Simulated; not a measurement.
# Sc6RhTe2, r2SCAN: a self-consistent calculation at fixed positions

Program: an electronic-structure code (development build), plane waves with its own PAW datasets. The cell is disordered. It was generated, and needn't be a real material.

## Input

Lengths are in Å, energies in eV and positions fractional. Keys for the starting density, mixing and convergence are left out.

```yaml
crystal:
  lattice:
    - [5.923017, -0.033421, -1.527494]
    - [0.681152, 5.734298, 0.566401]
    - [-1.449559, 1.223407, 6.564389]
  atoms:
    - { symbol: Sc, position: [0.492804, 0.00862, 0.935601] }
    - { symbol: Sc, position: [0.15503, 0.904439, 0.136897] }
    - { symbol: Sc, position: [0.313491, 0.514077, 0.982659] }
    - { symbol: Sc, position: [0.930216, 0.572721, 0.499604] }
    - { symbol: Sc, position: [0.629673, 0.058108, 0.396292] }
    - { symbol: Sc, position: [0.83409, 0.54276, 0.040708] }
    - { symbol: Rh, position: [0.396766, 0.753082, 0.617366] }
    - { symbol: Te, position: [0.312918, 0.414426, 0.415396] }
    - { symbol: Te, position: [0.766263, 0.256556, 0.755063] }
kpoints:
  mp_grid: { grid: [4, 4, 3], shift: [0.0, 0.0, 0.5] }
magnetization:
  spin_polarized: false
scf:
  occupations: { method: fermi_dirac }
  lower_state_search: "off"
hamiltonian:
  pseudopotentials: { kind: paw }
  xc: r2scan
basis:
  ecutwfc: 500
```

## Result

- Free energy: -33248.0792 eV per cell, -3694.2310 eV per atom (its zero depends on the PAW datasets)
- Energy extrapolated to zero smearing: -33247.9175 eV per cell
- Valence electrons: 115
- k-points at the start of the run: 26
- Spin: not polarised

Electrons near each atom are the smooth valence density's integral over a sphere (radii in Å: Sc 1.40, Rh 1.40, Te 1.40). The spheres may overlap, only waves up to 11 Å⁻¹ are summed, and the values aren't ionic charges.

| Atom | Electrons |
|---|---|
| Sc 1 | 9.58 |
| Sc 2 | 9.66 |
| Sc 3 | 9.60 |
| Sc 4 | 9.57 |
| Sc 5 | 9.59 |
| Sc 6 | 9.67 |
| Rh 7 | 16.33 |
| Te 8 | 14.51 |
| Te 9 | 14.50 |

Long-wave Fourier components of the smooth valence density, as its integral over the cell times exp(-iG·r), in electrons:

| h k l | d, Å | Re | Im |
|---|---|---|---|
| 0 0 1 | 5.798 | -6.24 | 6.34 |
| 0 1 0 | 5.482 | -12.6 | 3.29 |
| 1 0 -1 | 5.454 | 17.9 | 11.7 |
| 1 0 0 | 5.336 | -16.3 | -5.89 |
| 0 1 1 | 4.821 | 8.78 | -1.35 |
| 1 1 0 | 4.338 | 4.45 | 5.48 |
| 1 -1 -1 | 4.011 | 11.8 | 3.87 |
| 1 1 -1 | 3.737 | -12.3 | -19.8 |
| 0 1 -1 | 3.471 | 3.67 | -0.69 |
| 1 -1 0 | 3.458 | -26.9 | 5.88 |
| 1 0 -2 | 3.304 | 1.67 | -2.22 |
| 1 1 1 | 3.259 | 14.5 | 4.22 |
| 1 0 1 | 3.225 | -4.43 | -4.55 |
| 1 -1 -2 | 3.160 | 12.9 | -4.25 |

This state isn't known to be the ground state.
